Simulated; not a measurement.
# NiBr2, PBE with spin-orbit coupling: a self-consistent calculation at fixed positions

Program: an electronic-structure code (development build), plane waves with its own PAW datasets. The cell is a known structure type with other elements put in, at an estimated volume. It was generated, and needn't be a real material.

## Input

Lengths are in Å, energies in eV and positions fractional. Keys for the starting density, mixing and convergence are left out.

```yaml
crystal:
  lattice:
    - [1.857952, 3.218065, 0.0]
    - [-1.857952, 3.218065, 0.0]
    - [0.0, 0.0, 6.148984]
  atoms:
    - { symbol: Ni, position: [0.0, 0.0, 0.0] }
    - { symbol: Br, position: [0.33333, 0.33334, 0.25] }
    - { symbol: Br, position: [0.66667, 0.66666, 0.75] }
kpoints:
  mp_grid: { grid: [6, 6, 3], shift: [0.0, 0.0, 0.0] }
magnetization:
  noncollinear: true
  spin_orbit: true
scf:
  occupations: { method: gaussian, width: 0.0604 }
hamiltonian:
  pseudopotentials: { kind: paw_fr }
  xc: pbe
basis:
  ecutwfc: 420
```

## Result

- Free energy: -11407.5092 eV per cell, -3802.5031 eV per atom (its zero depends on the PAW datasets)
- Energy extrapolated to zero smearing: -11407.4993 eV per cell
- Valence electrons: 32
- k-points at the start of the run: 17
- Spin: spinor wavefunctions, with every site's spin moment under 0.01 μB

Electrons near each atom are the smooth valence density's integral over a sphere (radii in Å: Ni 1.38, Br 1.40). The spheres may overlap, only waves up to 11 Å⁻¹ are summed, and the values aren't ionic charges.

| Atom | Electrons |
|---|---|
| Ni 1 | 17.16 |
| Br 2 | 6.00 |
| Br 3 | 6.00 |

Long-wave Fourier components of the smooth valence density, as the integral over the cell of the density times exp(-iG·r), in electrons:

| h k l | d, Å | Re | Im |
|---|---|---|---|
| 0 0 1 | 6.149 | 16.6 | 0.00 |
| 0 1 0 | 3.218 | 10.8 | 0.00 |
| 1 0 0 | 3.218 | 10.8 | 0.00 |
| 1 1 0 | 3.218 | 10.8 | 0.00 |
| 0 0 2 | 3.075 | 7.80 | 0.00 |
| 0 1 1 | 2.851 | 8.77 | 0.00 |
| 0 1 -1 | 2.851 | 17.6 | 0.00 |
| 1 0 1 | 2.851 | 8.77 | 0.00 |
| 1 0 -1 | 2.851 | 17.6 | 0.00 |
| 1 1 1 | 2.851 | 17.6 | 0.00 |
| 1 1 -1 | 2.851 | 8.77 | 0.00 |
| 0 1 2 | 2.223 | 12.6 | 0.00 |
| 0 1 -2 | 2.223 | 12.6 | 0.00 |
| 1 0 2 | 2.223 | 12.6 | 0.00 |

A later search on this cell and these settings reached a state 201 meV per atom lower, so the state above isn't the ground state.
